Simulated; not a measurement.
# Ni2I2, PBE with spin-orbit coupling: a self-consistent calculation at fixed positions

Program: an electronic-structure code (development build), plane waves with its own PAW datasets. The cell is a known structure type with other elements put in, at an estimated volume, with no exact symmetry. It was generated, and needn't be a real material.

## Input

Lengths are in Å, energies in eV and positions fractional. Keys for the starting density, mixing and convergence are left out.

```yaml
crystal:
  lattice:
    - [4.356202, -0.095125, -0.028386]
    - [-2.260482, 3.882292, 0.033985]
    - [-0.046546, 0.037474, 7.12907]
  atoms:
    - { symbol: Ni, position: [0.349672, 0.680098, 0.008989], spin: 1.91, spin_axis: [0.20665, 0.92571, -0.3168] }
    - { symbol: Ni, position: [0.724156, 0.375991, 0.508255], spin: 1.91, spin_axis: [0.59394, 0.59383, -0.54277] }
    - { symbol: I, position: [0.383339, 0.718382, 0.380493] }
    - { symbol: I, position: [0.662794, 0.347336, 0.875699] }
kpoints:
  mp_grid: { grid: [5, 5, 3], shift: [0.0, 0.0, 0.0] }
magnetization:
  noncollinear: true
  spin_orbit: true
scf:
  occupations: { method: fermi_dirac }
hamiltonian:
  pseudopotentials: { kind: paw_fr }
  xc: pbe
basis:
  ecutwfc: 420
```

## Result

The moments were held by a constraint that the input above leaves out: spin_locking {"lock_directions": true}.

- Free energy: -26711.0606 eV per cell, -6677.7652 eV per atom (its zero depends on the PAW datasets)
- Energy extrapolated to zero smearing: -26710.9632 eV per cell
- Valence electrons: 70
- k-points at the start of the run: 75
- Spin: spinor wavefunctions
- Total spin moment of the cell: about (0.7, 1.4, -0.8) μB

Electrons near each atom are the smooth valence density's integral over a sphere (radii in Å: Ni 1.38, I 1.40). The spheres may overlap, only waves up to 11 Å⁻¹ are summed, and the values aren't ionic charges. The spin moments are the program's own, under a smooth weight round each atom that overlaps its neighbours', so an atom can show some of a neighbour's spin and they needn't add up to the total.

| Atom | Electrons | Spin moment (x, y, z), μB |
|---|---|---|
| Ni 1 | 17.25 | 0.17, 0.72, -0.25 |
| Ni 2 | 17.29 | 0.45, 0.46, -0.41 |
| I 3 | 15.10 | 0.03, 0.04, -0.03 |
| I 4 | 15.10 | 0.02, 0.05, -0.02 |

Long-wave Fourier components of the smooth valence density, as its integral over the cell times exp(-iG·r), in electrons:

| h k l | d, Å | Re | Im |
|---|---|---|---|
| 0 0 1 | 7.128 | -0.32 | 0.25 |
| 1 -1 0 | 3.857 | -26.9 | 0.21 |
| 0 1 0 | 3.832 | -26.3 | 4.97 |
| 1 0 0 | 3.717 | -26.0 | 4.80 |
| 0 0 2 | 3.564 | 29.9 | 19.8 |
| 1 -1 -1 | 3.416 | -12.7 | 9.28 |
| 0 1 1 | 3.389 | 16.3 | 5.43 |
| 1 -1 1 | 3.369 | 17.3 | 10.7 |
| 0 1 -1 | 3.361 | -13.8 | 11.8 |
| 1 0 -1 | 3.304 | 8.76 | -15.4 |
| 1 0 1 | 3.288 | -17.0 | -11.7 |
| 1 -1 -2 | 2.639 | -14.5 | 7.87 |
| 0 1 2 | 2.623 | -15.5 | -2.23 |
| 0 1 -2 | 2.597 | -13.4 | 8.30 |
